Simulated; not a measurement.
# KTe, PBE: a self-consistent calculation at fixed positions

Program: an electronic-structure code (development build), plane waves with its own PAW datasets. The cell is a known structure type with other elements put in, then strained and with its atoms displaced. It was generated, and needn't be a real material.

## Input

Lengths are in Å, energies in eV and positions fractional. Keys for the starting density, mixing and convergence are left out.

```yaml
crystal:
  lattice:
    - [-0.0426, 3.377107, 3.366678]
    - [3.377058, -0.036652, 3.36073]
    - [3.351343, 3.345443, -0.010937]
  atoms:
    - { symbol: K, position: [0.001685, 0.995003, 0.042251] }
    - { symbol: Te, position: [0.480268, 0.531382, 0.510952] }
kpoints:
  mp_grid: { grid: [5, 5, 5], shift: [0.5, 0.5, 0.5] }
magnetization:
  spin_polarized: false
scf:
  occupations: { method: fermi_dirac }
  lower_state_search: "off"
hamiltonian:
  pseudopotentials: { kind: paw }
  xc: pbe
basis:
  ecutwfc: 420
```

## Result

- Free energy: -8518.4737 eV per cell, -4259.2368 eV per atom (its zero depends on the PAW datasets)
- Energy extrapolated to zero smearing: -8518.4037 eV per cell
- Valence electrons: 25
- k-points at the start of the run: 63
- Spin: not polarised

Electrons near each atom are the smooth valence density's integral over a sphere (radii in Å: K 1.40, Te 1.40). The spheres may overlap, only waves up to 11 Å⁻¹ are summed, and the values aren't ionic charges.

| Atom | Electrons |
|---|---|
| K 1 | 7.88 |
| Te 2 | 14.04 |

Long-wave Fourier components of the smooth valence density, as its integral over the cell times exp(-iG·r), in electrons:

| h k l | d, Å | Re | Im |
|---|---|---|---|
| 1 0 0 | 3.931 | -5.22 | -1.48 |
| 0 1 0 | 3.922 | -5.08 | 2.44 |
| 0 0 1 | 3.883 | -5.46 | -0.82 |
| 1 1 1 | 3.866 | -5.33 | 0.13 |
| 0 1 1 | 3.385 | 15.4 | -4.01 |
| 1 0 1 | 3.379 | 15.7 | -0.94 |
| 1 1 0 | 3.369 | 15.8 | -0.64 |
| 1 -1 0 | 2.416 | 11.1 | 2.21 |
| 1 0 -1 | 2.394 | 11.1 | 2.42 |
| 0 1 -1 | 2.388 | 11.1 | 0.19 |
| 2 1 1 | 2.384 | 11.2 | -1.12 |
| 1 2 1 | 2.382 | 10.8 | -3.29 |
| 1 1 2 | 2.368 | 10.6 | -3.44 |
| 1 -1 -1 | 2.054 | -2.67 | -1.66 |

This state isn't known to be the ground state.
